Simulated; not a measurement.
# Ni2La2Sc3, PBE: a self-consistent calculation at fixed positions

Program: an electronic-structure code (development build), plane waves with its own PAW datasets. The cell is a crystal's, with a point defect. It was generated, and needn't be a real material.

## Input

Lengths are in Å, energies in eV and positions fractional. Keys for the starting density, mixing and convergence are left out.

```yaml
crystal:
  lattice:
    - [4.248181, 0.010373, -0.010888]
    - [2.111566, -5.064492, 0.038216]
    - [0.01842, 0.061174, -7.186387]
  atoms:
    - { symbol: Ni, position: [0.781661, 0.396866, 0.744779] }
    - { symbol: Ni, position: [0.229001, 0.586239, 0.246596] }
    - { symbol: La, position: [0.041461, 0.865854, 0.736078] }
    - { symbol: La, position: [0.928399, 0.123001, 0.264237] }
    - { symbol: Sc, position: [0.63058, 0.738445, 0.457465] }
    - { symbol: Sc, position: [0.638371, 0.746035, 0.041385] }
    - { symbol: Sc, position: [0.356336, 0.301405, 0.536171] }
kpoints:
  mp_grid: { grid: [5, 4, 3], shift: [0.0, 0.5, 0.5] }
magnetization:
  spin_polarized: false
scf:
  occupations: { method: fermi_dirac }
  lower_state_search: "off"
hamiltonian:
  pseudopotentials: { kind: paw }
  xc: pbe
basis:
  ecutwfc: 420
```

## Result

- Free energy: -30585.8674 eV per cell, -4369.4096 eV per atom (its zero depends on the PAW datasets)
- Energy extrapolated to zero smearing: -30585.7316 eV per cell
- Valence electrons: 91
- k-points at the start of the run: 30
- Spin: not polarised

Electrons near each atom are the smooth valence density's integral over a sphere (radii in Å: Ni 1.38, La 1.40, Sc 1.40). The spheres may overlap, only waves up to 11 Å⁻¹ are summed, and the values aren't ionic charges.

| Atom | Electrons |
|---|---|
| Ni 1 | 17.61 |
| Ni 2 | 17.71 |
| La 3 | 8.47 |
| La 4 | 8.44 |
| Sc 5 | 9.85 |
| Sc 6 | 9.61 |
| Sc 7 | 9.86 |

Long-wave Fourier components of the smooth valence density, as its integral over the cell times exp(-iG·r), in electrons:

| h k l | d, Å | Re | Im |
|---|---|---|---|
| 0 0 1 | 7.186 | -11.4 | -2.90 |
| 0 1 0 | 5.069 | -20.2 | 8.11 |
| 0 1 -1 | 4.176 | -12.1 | 7.59 |
| 0 1 1 | 4.109 | 16.3 | 7.98 |
| 1 0 0 | 3.925 | 0.91 | 6.28 |
| 1 1 0 | 3.911 | 7.87 | -2.64 |
| 0 0 2 | 3.593 | -20.7 | -4.60 |
| 1 0 1 | 3.461 | -17.5 | 7.41 |
| 1 1 -1 | 3.438 | -15.7 | -6.24 |
| 1 1 1 | 3.433 | 20.6 | -2.89 |
| 1 0 -1 | 3.428 | 24.8 | 1.92 |
| 0 1 -2 | 2.955 | 16.6 | 4.36 |
| 0 1 2 | 2.908 | 12.8 | 8.13 |
| 1 0 2 | 2.665 | -21.6 | 3.89 |

This state isn't known to be the ground state.
